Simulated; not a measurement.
# OsOF2, HSE06: a self-consistent calculation at fixed positions

Program: an electronic-structure code (development build), plane waves with its own PAW datasets. The system is an isolated atom, molecule or cluster in a periodic box.

## Input

Lengths are in Å, energies in eV and positions fractional. Keys for the starting density, mixing and convergence are left out.

```yaml
crystal:
  lattice:
    - [12.2612, 0.0, 0.0]
    - [0.0, 11.099904, 0.0]
    - [0.0, 0.0, 11.330031]
  atoms:
    - { symbol: Os, position: [0.459056755, 0.579953645, 0.470786832], spin: 2 }
    - { symbol: O, position: [0.37335903, 0.587579316, 0.595956085] }
    - { symbol: F, position: [0.448110858, 0.412420684, 0.404043915] }
    - { symbol: F, position: [0.62664097, 0.586032314, 0.53448857] }
kpoints:
  mp_grid: { grid: [1, 1, 1], shift: [0, 0, 0] }
magnetization:
  spin_polarized: true
scf:
  occupations: { method: fermi_dirac }
hamiltonian:
  pseudopotentials: { kind: paw }
  xc: hse06
basis:
  ecutwfc: 420
```

## Result

- Free energy: -13561.8397 eV per cell, -3390.4599 eV per atom (its zero depends on the PAW datasets)
- Energy extrapolated to zero smearing: -13561.8397 eV per cell
- Valence electrons: 36
- k-points at the start of the run: 1
- Spin: collinear
- Total spin moment of the cell: about 2.0 μB

Electrons near each atom are the smooth valence density's integral over a sphere (radii in Å: Os 1.40, O 0.95, F 0.96). The spheres may overlap, only waves up to 11 Å⁻¹ are summed, and the values aren't ionic charges. The spin moments are the program's own, from other spheres that don't overlap.

| Atom | Electrons | Spin moment, μB |
|---|---|---|
| Os 1 | 14.67 | 0.71 |
| O 2 | 5.56 | 0.31 |
| F 3 | 6.64 | 0.04 |
| F 4 | 6.59 | 0.01 |

Long-wave Fourier components of the smooth valence density, as its integral over the cell times exp(-iG·r), in electrons:

| h k l | d, Å | Re | Im |
|---|---|---|---|
| 1 0 0 | 12.261 | -30.2 | -5.24 |
| 0 0 1 | 11.330 | -32.2 | -1.68 |
| 0 1 0 | 11.100 | -30.1 | 10.1 |
| 1 0 1 | 8.321 | 26.4 | 6.73 |
| 1 0 -1 | 8.321 | 27.6 | 1.16 |
| 1 1 0 | 8.229 | 25.4 | -3.39 |
| 1 -1 0 | 8.229 | 25.1 | 12.1 |
| 0 1 1 | 7.929 | 23.5 | -8.24 |
| 0 1 -1 | 7.929 | 30.3 | -11.0 |
| 1 1 1 | 6.658 | -19.6 | 2.93 |
| 1 1 -1 | 6.658 | -25.7 | 5.55 |
| 1 -1 1 | 6.658 | -24.6 | -14.1 |
| 1 -1 -1 | 6.658 | -20.6 | -7.43 |
| 2 0 0 | 6.131 | 16.5 | 9.52 |

This state isn't known to be the ground state.
